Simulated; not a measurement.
# CoFe, r2SCAN0: a self-consistent calculation at fixed positions

Program: an electronic-structure code (development build), plane waves with its own PAW datasets. The cell is a known structure type with other elements put in, then strained and with its atoms displaced. It was generated, and needn't be a real material.

## Input

Lengths are in Å, energies in eV and positions fractional. Keys for the starting density, mixing and convergence are left out.

```yaml
crystal:
  lattice:
    - [2.779651, -0.001705, -0.002048]
    - [-0.001705, 2.774515, 0.001875]
    - [-0.002048, 0.001875, 2.773197]
  atoms:
    - { symbol: Co, position: [0.423446, 0.595387, 0.465237], spin: 3.0 }
    - { symbol: Fe, position: [0.927018, 0.003784, 0.967737], spin: 4.0 }
kpoints:
  mp_grid: { grid: [6, 6, 6], shift: [0, 0, 0] }
magnetization:
  spin_polarized: true
scf:
  occupations: { method: fermi_dirac, width: 0.0145 }
hamiltonian:
  pseudopotentials: { kind: paw }
  xc: r2scan0
basis:
  ecutwfc: 500
```

## Result

- Free energy: -9612.9006 eV per cell, -4806.4503 eV per atom (its zero depends on the PAW datasets)
- Energy extrapolated to zero smearing: -9612.9006 eV per cell
- Valence electrons: 33
- k-points at the start of the run: 112
- Spin: collinear
- Total spin moment of the cell: about 5.0 μB

Electrons near each atom are the smooth valence density's integral over a sphere (radii in Å: Co 1.39, Fe 1.40). The spheres may overlap, only waves up to 11 Å⁻¹ are summed, and the values aren't ionic charges. The spin moments are the program's own, from other spheres that don't overlap.

| Atom | Electrons | Spin moment, μB |
|---|---|---|
| Co 1 | 17.27 | 2.01 |
| Fe 2 | 16.13 | 3.34 |

Long-wave Fourier components of the smooth valence density, as the integral over the cell of the density times exp(-iG·r), in electrons:

| h k l | d, Å | Re | Im |
|---|---|---|---|
| 1 0 0 | 2.780 | -1.01 | -0.80 |
| 0 1 0 | 2.775 | 0.87 | 6.61 |
| 0 0 1 | 2.773 | -1.20 | -0.44 |
| 1 -1 0 | 1.965 | 11.7 | 12.1 |
| 1 0 -1 | 1.965 | 17.0 | 4.51 |
| 0 1 1 | 1.963 | 16.8 | -2.04 |
| 1 1 0 | 1.962 | 16.7 | 2.33 |
| 1 0 1 | 1.962 | 13.6 | 11.1 |
| 0 1 -1 | 1.960 | 14.4 | -8.68 |
| 1 -1 -1 | 1.605 | 1.26 | -4.03 |
| 1 1 -1 | 1.602 | -0.91 | 4.03 |
| 1 1 1 | 1.602 | -2.41 | 3.10 |
| 1 -1 1 | 1.602 | 2.97 | -3.27 |
| 2 0 0 | 1.390 | 6.83 | 9.39 |

This state isn't known to be the ground state.
